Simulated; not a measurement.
# Ba2Au2S2, PBE: a self-consistent calculation at fixed positions

Program: an electronic-structure code (development build), plane waves with its own PAW datasets. The cell is a known structure type with other elements put in, at an estimated volume. It was generated, and needn't be a real material.

## Input

Lengths are in Å, energies in eV and positions fractional. Keys for the starting density, mixing and convergence are left out.

```yaml
crystal:
  lattice:
    - [3.142003, 3.912552, 0.0]
    - [3.142003, -3.912552, 0.0]
    - [0.0, 0.0, -6.499322]
  atoms:
    - { symbol: Ba, position: [0.373, 0.627, 0.75] }
    - { symbol: Ba, position: [0.627, 0.373, 0.25] }
    - { symbol: Au, position: [0.0, 0.0, 0.0] }
    - { symbol: Au, position: [0.0, 0.0, 0.5] }
    - { symbol: S, position: [0.792, 0.208, 0.75] }
    - { symbol: S, position: [0.208, 0.792, 0.25] }
kpoints:
  mp_grid: { grid: [4, 4, 3], shift: [0.0, 0.0, 0.5] }
magnetization:
  spin_polarized: false
scf:
  occupations: { method: fermi_dirac }
  lower_state_search: "off"
hamiltonian:
  pseudopotentials: { kind: paw }
  xc: pbe
basis:
  ecutwfc: 420
```

## Result

- Free energy: -40006.9747 eV per cell, -6667.8291 eV per atom (its zero depends on the PAW datasets)
- Energy extrapolated to zero smearing: -40006.8866 eV per cell
- Valence electrons: 70
- k-points at the start of the run: 14
- Spin: not polarised

Electrons near each atom are the smooth valence density's integral over a sphere (radii in Å: Ba 1.40, Au 1.40, S 1.32). The spheres may overlap, only waves up to 11 Å⁻¹ are summed, and the values aren't ionic charges.

| Atom | Electrons |
|---|---|
| Ba 1 | 7.40 |
| Ba 2 | 7.40 |
| Au 3 | 18.03 |
| Au 4 | 18.03 |
| S 5 | 5.54 |
| S 6 | 5.54 |

Long-wave Fourier components of the smooth valence density, as its integral over the cell times exp(-iG·r), in electrons:

| h k l | d, Å | Re | Im |
|---|---|---|---|
| 0 1 0 | 4.900 | 24.8 | 0.00 |
| 1 0 0 | 4.900 | 24.8 | 0.00 |
| 1 -1 0 | 3.913 | 21.5 | 0.00 |
| 0 1 1 | 3.912 | -0.08 | 0.00 |
| 0 1 -1 | 3.912 | 0.08 | 0.00 |
| 1 0 1 | 3.912 | 0.08 | 0.00 |
| 1 0 -1 | 3.912 | -0.08 | 0.00 |
| 1 -1 1 | 3.352 | -11.2 | 0.00 |
| 1 -1 -1 | 3.352 | 11.2 | 0.00 |
| 0 0 2 | 3.250 | 11.1 | 0.00 |
| 1 1 0 | 3.142 | 37.0 | 0.00 |
| 0 1 2 | 2.708 | 24.0 | 0.00 |
| 0 1 -2 | 2.708 | 24.0 | 0.00 |
| 1 0 2 | 2.708 | 24.0 | 0.00 |

This state isn't known to be the ground state.
